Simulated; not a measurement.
# Rb2Gd2Mn2Te6, r2SCAN: a self-consistent calculation at fixed positions

Program: an electronic-structure code (development build), plane waves with its own PAW datasets. The cell is a known structure type with other elements put in, at an estimated volume. It was generated, and needn't be a real material.

## Input

Lengths are in Å, energies in eV and positions fractional. Keys for the starting density, mixing and convergence are left out.

```yaml
crystal:
  lattice:
    - [4.365625, 0.0, 0.0]
    - [2.182812, -8.118909, 0.0]
    - [0.0, 0.0, -11.434102]
  atoms:
    - { symbol: Rb, position: [0.74723, 0.50554, 0.75] }
    - { symbol: Rb, position: [0.25277, 0.49446, 0.25] }
    - { symbol: Gd, position: [0.0, 0.0, 0.5] }
    - { symbol: Gd, position: [0.0, 0.0, 0.0] }
    - { symbol: Mn, position: [0.45971, 0.08058, 0.75] }
    - { symbol: Mn, position: [0.54029, 0.91942, 0.25] }
    - { symbol: Te, position: [0.37517, 0.24966, 0.54772] }
    - { symbol: Te, position: [0.62483, 0.75034, 0.04772] }
    - { symbol: Te, position: [0.62483, 0.75034, 0.45228] }
    - { symbol: Te, position: [0.37517, 0.24966, 0.95228] }
    - { symbol: Te, position: [0.06411, 0.87178, 0.75] }
    - { symbol: Te, position: [0.93589, 0.12822, 0.25] }
kpoints:
  mp_grid: { grid: [4, 3, 2], shift: [0.0, 0.5, 0.5] }
magnetization:
  spin_polarized: false
scf:
  occupations: { method: fermi_dirac, width: 0.0269 }
  lower_state_search: standard
hamiltonian:
  pseudopotentials: { kind: paw }
  xc: r2scan
basis:
  ecutwfc: 500
```

## Result

- Free energy: -75017.9410 eV per cell, -6251.4951 eV per atom (its zero depends on the PAW datasets)
- Energy extrapolated to zero smearing: -75017.9316 eV per cell
- Valence electrons: 180
- k-points at the start of the run: 7
- Spin: not polarised

Electrons near each atom are the smooth valence density's integral over a sphere (radii in Å: Rb 1.40, Gd 1.40, Mn 1.40, Te 1.40). The spheres may overlap, only waves up to 11 Å⁻¹ are summed, and the values aren't ionic charges.

| Atom | Electrons |
|---|---|
| Rb 1 | 7.46 |
| Rb 2 | 7.46 |
| Gd 3 | 15.86 |
| Gd 4 | 15.86 |
| Mn 5 | 14.14 |
| Mn 6 | 14.14 |
| Te 7 | 14.20 |
| Te 8 | 14.20 |
| Te 9 | 14.20 |
| Te 10 | 14.20 |
| Te 11 | 14.20 |
| Te 12 | 14.20 |

Long-wave Fourier components of the smooth valence density, as its integral over the cell times exp(-iG·r), in electrons:

| h k l | d, Å | Re | Im |
|---|---|---|---|
| 0 1 0 | 8.119 | 62.3 | 0.00 |
| 0 1 1 | 6.620 | 9.17 | 0.00 |
| 0 1 -1 | 6.620 | -9.17 | 0.00 |
| 0 0 2 | 5.717 | 7.47 | 0.00 |
| 0 1 2 | 4.674 | 0.68 | 0.00 |
| 0 1 -2 | 4.674 | 0.68 | 0.00 |
| 1 0 0 | 4.216 | -9.38 | 0.00 |
| 1 1 0 | 4.216 | -9.38 | 0.00 |
| 0 2 0 | 4.059 | 2.03 | 0.00 |
| 1 0 1 | 3.956 | 13.7 | 0.00 |
| 1 0 -1 | 3.956 | -13.7 | 0.00 |
| 1 1 1 | 3.956 | -13.7 | 0.00 |
| 1 1 -1 | 3.956 | 13.7 | 0.00 |
| 0 2 1 | 3.825 | -1.99 | 0.00 |

This state isn't known to be the ground state.
